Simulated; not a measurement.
# BaMnO3, a composed functional: a self-consistent calculation at fixed positions

Program: an electronic-structure code (development build), plane waves with its own PAW datasets. The cell is a known structure type with other elements put in, at an estimated volume. It was generated, and needn't be a real material.

## Input

Lengths are in Å, energies in eV and positions fractional. Keys for the starting density, mixing and convergence are left out.

```yaml
crystal:
  lattice:
    - [4.03613308, 0.0, 0.0]
    - [0.01155184, 4.03611281, 0.0]
    - [0.01155184, 0.01152143, 4.03610268]
  atoms:
    - { symbol: Ba, position: [0.0, 0.0, 0.0] }
    - { symbol: Mn, position: [0.4893, 0.4893, 0.4893], spin: 4.5 }
    - { symbol: O, position: [0.5113, 0.5113, 0.02] }
    - { symbol: O, position: [0.02, 0.5113, 0.5113] }
    - { symbol: O, position: [0.5113, 0.02, 0.5113] }
kpoints:
  mp_grid: { grid: [3, 3, 3], shift: [0, 0, 0] }
magnetization:
  spin_polarized: true
scf:
  occupations: { method: gaussian, width: 0.1397 }
hamiltonian:
  pseudopotentials: { kind: paw }
  xc: { preset: r2scan0, exx: 0.352 }
basis:
  ecutwfc: 500
```

## Result

The hybrid ran on the mesh above. Its free energy and density were then corrected to a 5×5×5 mesh, by adding the change that an r2SCAN run showed between the two meshes.

- Free energy: -11574.1378 eV per cell, -2314.8276 eV per atom (its zero depends on the PAW datasets)
- Valence electrons: 43
- k-points at the start of the run: 6
- Spin: collinear
- Total spin moment of the cell: about 3.0 μB

Electrons near each atom are the smooth valence density's integral over a sphere (radii in Å: Ba 1.40, Mn 1.40, O 0.95). The spheres may overlap, only waves up to 11 Å⁻¹ are summed, and the values aren't ionic charges. The spin moments are the program's own, from other spheres that don't overlap.

| Atom | Electrons | Spin moment, μB |
|---|---|---|
| Ba 1 | 7.39 | 0.01 |
| Mn 2 | 14.84 | 3.17 |
| O 3 | 5.69 | -0.19 |
| O 4 | 5.69 | -0.19 |
| O 5 | 5.69 | -0.19 |

Long-wave Fourier components of the smooth valence density, as the integral over the cell of the density times exp(-iG·r), in electrons:

| h k l | d, Å | Re | Im |
|---|---|---|---|
| 1 0 0 | 4.036 | -11.5 | -0.73 |
| 0 0 1 | 4.036 | -11.5 | -0.73 |
| 0 1 0 | 4.036 | -11.5 | -0.73 |
| 1 0 1 | 2.858 | 8.56 | 2.48 |
| 1 1 0 | 2.858 | 8.56 | 2.48 |
| 0 1 1 | 2.858 | 8.56 | 2.48 |
| 1 0 -1 | 2.850 | 8.45 | 0.00 |
| 1 -1 0 | 2.850 | 8.45 | 0.00 |
| 0 1 -1 | 2.850 | 8.45 | 0.00 |
| 1 1 1 | 2.337 | 4.06 | -4.71 |
| 1 1 -1 | 2.328 | 4.27 | -1.59 |
| 1 -1 -1 | 2.328 | 4.27 | 1.59 |
| 1 -1 1 | 2.328 | 4.27 | -1.59 |
| 2 0 0 | 2.018 | 17.4 | -0.63 |

This state isn't known to be the ground state. The atoms' spin moments are those before the correction to the finer mesh.
